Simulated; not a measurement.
# Zr2Pd, r2SCANh: a self-consistent calculation at fixed positions

Program: an electronic-structure code (development build), plane waves with its own PAW datasets. The cell is strained, with displaced atoms. It was generated, and needn't be a real material.

## Input

Lengths are in Å, energies in eV and positions fractional. Keys for the starting density, mixing and convergence are left out.

```yaml
crystal:
  lattice:
    - [-0.034339, 3.283355, 0.032722]
    - [3.227438, -0.034339, 0.007956]
    - [1.583454, 1.570648, -5.394354]
  atoms:
    - { symbol: Zr, position: [0.379772, 0.357712, 0.31857] }
    - { symbol: Zr, position: [0.643911, 0.665436, 0.705642] }
    - { symbol: Pd, position: [0.993229, 0.998392, 0.004398] }
kpoints:
  mp_grid: { grid: [4, 4, 2], shift: [0, 0, 0] }
magnetization:
  spin_polarized: false
scf:
  occupations: { method: fermi_dirac }
hamiltonian:
  pseudopotentials: { kind: paw }
  xc: r2scanh
basis:
  ecutwfc: 500
```

## Result

The hybrid ran on the mesh above. Its free energy and density were then corrected to a 6×6×4 mesh, by adding the change that an r2SCAN run showed between the two meshes.

- Free energy: -15376.1225 eV per cell, -5125.3742 eV per atom (its zero depends on the PAW datasets)
- Valence electrons: 42
- k-points at the start of the run: 20
- Spin: not polarised

Electrons near each atom are the smooth valence density's integral over a sphere (radii in Å: Zr 1.40, Pd 1.40). The spheres may overlap, only waves up to 11 Å⁻¹ are summed, and the values aren't ionic charges.

| Atom | Electrons |
|---|---|
| Zr 1 | 10.05 |
| Zr 2 | 10.08 |
| Pd 3 | 17.56 |

Long-wave Fourier components of the smooth valence density, as the integral over the cell of the density times exp(-iG·r), in electrons:

| h k l | d, Å | Re | Im |
|---|---|---|---|
| 0 0 1 | 5.414 | 9.03 | 0.07 |
| 1 0 0 | 3.159 | 3.78 | 1.15 |
| 1 0 1 | 3.124 | 6.53 | 1.03 |
| 0 1 0 | 3.097 | 5.10 | 0.63 |
| 0 1 1 | 3.088 | 5.07 | 0.83 |
| 0 0 2 | 2.707 | 3.01 | 0.59 |
| 1 0 -1 | 2.453 | 17.9 | 0.70 |
| 0 1 -1 | 2.412 | 17.9 | 0.39 |
| 1 0 2 | 2.405 | 17.8 | -2.04 |
| 0 1 2 | 2.399 | 17.5 | -2.28 |
| 1 -1 0 | 2.326 | 17.1 | 0.28 |
| 1 1 1 | 2.277 | 16.4 | -1.51 |
| 1 -1 -1 | 2.145 | 6.63 | 0.38 |
| 1 -1 1 | 2.129 | 4.80 | 0.29 |

This state isn't known to be the ground state.
